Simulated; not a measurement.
# BaMoP2O8, PBE: a self-consistent calculation at fixed positions

Program: an electronic-structure code (development build), plane waves with its own PAW datasets. The cell matches entry 1001653 of the Crystallography Open Database, at 1.002 times its volume per atom.

## Input

Lengths are in Å, energies in eV and positions fractional. Keys for the starting density, mixing and convergence are left out.

```yaml
crystal:
  lattice:
    - [4.108249, 2.639616, 0.0]
    - [4.108249, -2.639616, 0.0]
    - [0.651476, 0.0, -7.794055]
  atoms:
    - { symbol: Ba, position: [0.0, 0.0, 0.0] }
    - { symbol: Mo, position: [0.0, 0.0, 0.5] }
    - { symbol: P, position: [0.6294, 0.6294, 0.7101] }
    - { symbol: P, position: [0.3706, 0.3706, 0.2899] }
    - { symbol: O, position: [0.2852, 0.7632, 0.6877] }
    - { symbol: O, position: [0.2368, 0.7148, 0.3123] }
    - { symbol: O, position: [0.7148, 0.2368, 0.3123] }
    - { symbol: O, position: [0.7632, 0.2852, 0.6877] }
    - { symbol: O, position: [0.7652, 0.7652, 0.5608] }
    - { symbol: O, position: [0.2348, 0.2348, 0.4392] }
    - { symbol: O, position: [0.6862, 0.6862, 0.8878] }
    - { symbol: O, position: [0.3138, 0.3138, 0.1122] }
kpoints:
  mp_grid: { grid: [4, 4, 3], shift: [0.5, 0.5, 0.0] }
magnetization:
  spin_polarized: false
scf:
  occupations: { method: fermi_dirac }
  lower_state_search: "off"
hamiltonian:
  pseudopotentials: { kind: paw }
  xc: pbe
basis:
  ecutwfc: 420
```

## Result

- Free energy: -16964.4213 eV per cell, -1413.7018 eV per atom (its zero depends on the PAW datasets)
- Energy extrapolated to zero smearing: -16964.2885 eV per cell
- Valence electrons: 82
- k-points at the start of the run: 16
- Spin: not polarised

Electrons near each atom are the smooth valence density's integral over a sphere (radii in Å: Ba 1.40, Mo 1.40, P 1.39, O 0.95). The spheres may overlap, only waves up to 11 Å⁻¹ are summed, and the values aren't ionic charges.

| Atom | Electrons |
|---|---|
| Ba 1 | 7.32 |
| Mo 2 | 13.11 |
| P 3 | 9.84 |
| P 4 | 9.84 |
| O 5 | 5.93 |
| O 6 | 5.93 |
| O 7 | 5.93 |
| O 8 | 5.93 |
| O 9 | 5.94 |
| O 10 | 5.94 |
| O 11 | 5.90 |
| O 12 | 5.90 |

Long-wave Fourier components of the smooth valence density, as its integral over the cell times exp(-iG·r), in electrons:

| h k l | d, Å | Re | Im |
|---|---|---|---|
| 0 0 1 | 7.794 | -17.0 | 0.00 |
| 0 1 0 | 4.437 | 7.44 | 0.00 |
| 1 0 0 | 4.437 | 7.44 | 0.00 |
| 1 1 0 | 4.094 | 17.0 | 0.00 |
| 0 1 1 | 3.933 | -20.5 | 0.00 |
| 1 0 1 | 3.933 | -20.5 | 0.00 |
| 0 0 2 | 3.897 | 4.73 | 0.00 |
| 0 1 -1 | 3.783 | 6.34 | 0.00 |
| 1 0 -1 | 3.783 | 6.34 | 0.00 |
| 1 1 1 | 3.756 | 6.16 | 0.00 |
| 1 1 -1 | 3.506 | -20.8 | 0.00 |
| 0 1 2 | 2.996 | 12.7 | 0.00 |
| 1 0 2 | 2.996 | 12.7 | 0.00 |
| 1 1 2 | 2.948 | -6.06 | 0.00 |

This state isn't known to be the ground state.
